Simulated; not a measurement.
# Sb3CuHf2, r2SCAN: a self-consistent calculation at fixed positions

Program: an electronic-structure code (development build), plane waves with its own PAW datasets. The cell matches entry 1526691 of the Crystallography Open Database, at 0.992 times its volume per atom.

## Input

Lengths are in Å, energies in eV and positions fractional. Keys for the starting density, mixing and convergence are left out.

```yaml
crystal:
  lattice:
    - [3.911075, 0.0, 0.0]
    - [0.0, 3.911075, 0.0]
    - [0.0, 0.0, 8.571634]
  atoms:
    - { symbol: Sb, position: [0.5, 0.5, 0.0] }
    - { symbol: Cu, position: [0.0, 0.0, 0.0] }
    - { symbol: Hf, position: [0.0, 0.5, 0.734] }
    - { symbol: Hf, position: [0.5, 0.0, 0.266] }
    - { symbol: Sb, position: [0.0, 0.5, 0.382] }
    - { symbol: Sb, position: [0.5, 0.0, 0.618] }
kpoints:
  mp_grid: { grid: [5, 5, 2], shift: [0.0, 0.0, 0.5] }
magnetization:
  spin_polarized: false
scf:
  occupations: { method: gaussian, width: 0.2831 }
  lower_state_search: "off"
hamiltonian:
  pseudopotentials: { kind: paw }
  xc: r2scan
basis:
  ecutwfc: 500
```

## Result

- Free energy: -57597.2029 eV per cell, -9599.5338 eV per atom (its zero depends on the PAW datasets)
- Energy extrapolated to zero smearing: -57597.1506 eV per cell
- Valence electrons: 116
- k-points at the start of the run: 6
- Spin: not polarised

Electrons near each atom are the smooth valence density's integral over a sphere (radii in Å: Sb 1.40, Cu 1.40, Hf 1.40). The spheres may overlap, only waves up to 11 Å⁻¹ are summed, and the values aren't ionic charges.

| Atom | Electrons |
|---|---|
| Sb 1 | 13.26 |
| Cu 2 | 18.52 |
| Hf 3 | 23.92 |
| Hf 4 | 23.92 |
| Sb 5 | 13.30 |
| Sb 6 | 13.30 |

Long-wave Fourier components of the smooth valence density, as its integral over the cell times exp(-iG·r), in electrons:

| h k l | d, Å | Re | Im |
|---|---|---|---|
| 0 0 1 | 8.572 | 6.77 | 0.00 |
| 0 0 2 | 4.286 | -11.2 | 0.00 |
| 0 1 0 | 3.911 | 5.33 | 0.00 |
| 1 0 0 | 3.911 | 5.33 | 0.00 |
| 0 1 1 | 3.558 | 5.50 | -24.4 |
| 0 1 -1 | 3.558 | 5.50 | 24.4 |
| 1 0 1 | 3.558 | 5.50 | 24.4 |
| 1 0 -1 | 3.558 | 5.50 | -24.4 |
| 0 1 2 | 2.889 | 5.74 | -10.4 |
| 0 1 -2 | 2.889 | 5.74 | 10.4 |
| 1 0 2 | 2.889 | 5.74 | 10.4 |
| 1 0 -2 | 2.889 | 5.74 | -10.4 |
| 0 0 3 | 2.857 | 43.2 | 0.00 |
| 1 1 0 | 2.765 | -27.0 | 0.00 |

This state isn't known to be the ground state.
